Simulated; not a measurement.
# Cu2S4SnFe, r2SCAN +U: a self-consistent calculation at fixed positions

Program: an electronic-structure code (development build), plane waves with its own PAW datasets. The cell matches entry 1521529 of the Crystallography Open Database, at 0.966 times its volume per atom.

## Input

Lengths are in Å, energies in eV and positions fractional. Keys for the starting density, mixing and convergence are left out.

```yaml
crystal:
  lattice:
    - [5.35175627, 0.0, 0.0]
    - [0.0, 5.35175627, 0.0]
    - [0.0, 0.0, 5.35175627]
  atoms:
    - { symbol: Cu, position: [0.0, 0.5, 0.5003] }
    - { symbol: Cu, position: [0.5, 0.0, 0.4997] }
    - { symbol: S, position: [0.2552, 0.2551, 0.2554] }
    - { symbol: S, position: [0.2551, 0.7448, 0.7446] }
    - { symbol: S, position: [0.7448, 0.7449, 0.2554] }
    - { symbol: S, position: [0.7449, 0.2552, 0.7446] }
    - { symbol: Sn, position: [0.0, 0.0, 0.0] }
    - { symbol: Fe, position: [0.5, 0.5, 0.0] }
kpoints:
  mp_grid: { grid: [4, 4, 4], shift: [0.0, 0.0, 0.0] }
magnetization:
  spin_polarized: true
scf:
  occupations: { method: fermi_dirac }
hamiltonian:
  pseudopotentials: { kind: paw }
  xc: r2scan
  hubbard:
    projectors: all-electron-ortho-atomic
    sites:
      - { species: Cu, l: d, u_eff: 4.36 }
      - { species: Fe, l: d, u_eff: 2.72 }
basis:
  ecutwfc: 500
```

## Result

- Free energy: -27412.3720 eV per cell, -3426.5465 eV per atom (its zero depends on the PAW datasets)
- Energy extrapolated to zero smearing: -27412.3718 eV per cell
- Valence electrons: 92
- k-points at the start of the run: 18
- Spin: collinear
- Total spin moment of the cell: about 4.0 μB

Electrons near each atom are the smooth valence density's integral over a sphere (radii in Å: Cu 1.40, S 1.32, Sn 1.40, Fe 1.40). The spheres may overlap, only waves up to 11 Å⁻¹ are summed, and the values aren't ionic charges. The spin moments are the program's own, from other spheres that don't overlap.

| Atom | Electrons | Spin moment, μB |
|---|---|---|
| Cu 1 | 18.80 | 0.03 |
| Cu 2 | 18.80 | 0.03 |
| S 3 | 5.55 | 0.04 |
| S 4 | 5.55 | 0.04 |
| S 5 | 5.55 | 0.04 |
| S 6 | 5.55 | 0.04 |
| Sn 7 | 12.51 | 0.00 |
| Fe 8 | 15.52 | 3.37 |

Long-wave Fourier components of the smooth valence density, as the integral over the cell of the density times exp(-iG·r), in electrons:

| h k l | d, Å | Re | Im |
|---|---|---|---|
| 0 0 1 | 5.352 | -9.89 | 0.00 |
| 0 1 0 | 5.352 | -3.33 | 0.00 |
| 1 0 0 | 5.352 | -3.33 | 0.00 |
| 0 1 1 | 3.784 | -3.11 | -0.06 |
| 0 1 -1 | 3.784 | -3.11 | 0.06 |
| 1 0 1 | 3.784 | -3.11 | 0.06 |
| 1 0 -1 | 3.784 | -3.11 | -0.06 |
| 1 1 0 | 3.784 | -9.80 | 0.00 |
| 1 -1 0 | 3.784 | -9.80 | 0.00 |
| 1 1 1 | 3.090 | 49.4 | 11.1 |
| 1 1 -1 | 3.090 | 49.4 | -11.1 |
| 1 -1 1 | 3.090 | 49.4 | -11.1 |
| 1 -1 -1 | 3.090 | 49.4 | 11.1 |
| 0 0 2 | 2.676 | 37.1 | 0.00 |

This state isn't known to be the ground state.
